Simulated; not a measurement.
# K2Sc2S4, a composed functional: a self-consistent calculation at fixed positions

Program: an electronic-structure code (development build), plane waves with its own PAW datasets. The cell is strained, with displaced atoms. It was generated, and needn't be a real material.

## Input

Lengths are in Å, energies in eV and positions fractional. Keys for the starting density, mixing and convergence are left out.

```yaml
crystal:
  lattice:
    - [5.633546, 3.438573, 0.047053]
    - [-1.942452, 3.550468, 0.05296]
    - [0.02669, -2.235383, 7.374527]
  atoms:
    - { symbol: K, position: [0.001974, 0.017255, 0.982785] }
    - { symbol: K, position: [0.500288, 0.51133, 0.989827] }
    - { symbol: Sc, position: [0.239991, 0.774965, 0.51561] }
    - { symbol: Sc, position: [0.749864, 0.242425, 0.503445] }
    - { symbol: S, position: [0.112766, 0.367495, 0.707523] }
    - { symbol: S, position: [0.632957, 0.846488, 0.686721] }
    - { symbol: S, position: [0.380643, 0.139052, 0.313671] }
    - { symbol: S, position: [0.880004, 0.600279, 0.303059] }
kpoints:
  mp_grid: { grid: [3, 5, 3], shift: [0.5, 0.5, 0.0] }
magnetization:
  spin_polarized: false
scf:
  occupations: { method: fermi_dirac }
  lower_state_search: "off"
hamiltonian:
  pseudopotentials: { kind: paw }
  xc: { exchange: pbe, correlation: none }
basis:
  ecutwfc: 420
```

## Result

- Free energy: -10811.5417 eV per cell, -1351.4427 eV per atom (its zero depends on the PAW datasets)
- Energy extrapolated to zero smearing: -10811.5417 eV per cell
- Valence electrons: 64
- k-points at the start of the run: 23
- Spin: not polarised

Electrons near each atom are the smooth valence density's integral over a sphere (radii in Å: K 1.40, Sc 1.40, S 1.32). The spheres may overlap, only waves up to 11 Å⁻¹ are summed, and the values aren't ionic charges.

| Atom | Electrons |
|---|---|
| K 1 | 7.87 |
| K 2 | 7.84 |
| Sc 3 | 9.33 |
| Sc 4 | 9.41 |
| S 5 | 5.40 |
| S 6 | 5.39 |
| S 7 | 5.33 |
| S 8 | 5.34 |

Long-wave Fourier components of the smooth valence density, as its integral over the cell times exp(-iG·r), in electrons:

| h k l | d, Å | Re | Im |
|---|---|---|---|
| 0 0 1 | 7.406 | -11.0 | 2.57 |
| 1 0 0 | 6.533 | 1.02 | 0.44 |
| 1 0 -1 | 5.262 | -0.51 | -1.33 |
| 1 0 1 | 4.603 | 0.42 | 0.31 |
| 0 1 0 | 3.925 | 0.47 | -0.70 |
| 0 1 -1 | 3.873 | -0.43 | -0.74 |
| 0 0 2 | 3.703 | 14.9 | 0.72 |
| 1 1 -1 | 3.461 | 1.07 | -2.22 |
| 1 0 -2 | 3.425 | -0.30 | -0.44 |
| 1 1 0 | 3.385 | 11.7 | -2.23 |
| 1 -1 0 | 3.345 | -2.15 | -0.24 |
| 2 0 0 | 3.267 | -1.80 | -1.00 |
| 1 -1 1 | 3.216 | 12.4 | 3.33 |
| 0 1 1 | 3.168 | -2.44 | 0.36 |

This state isn't known to be the ground state.
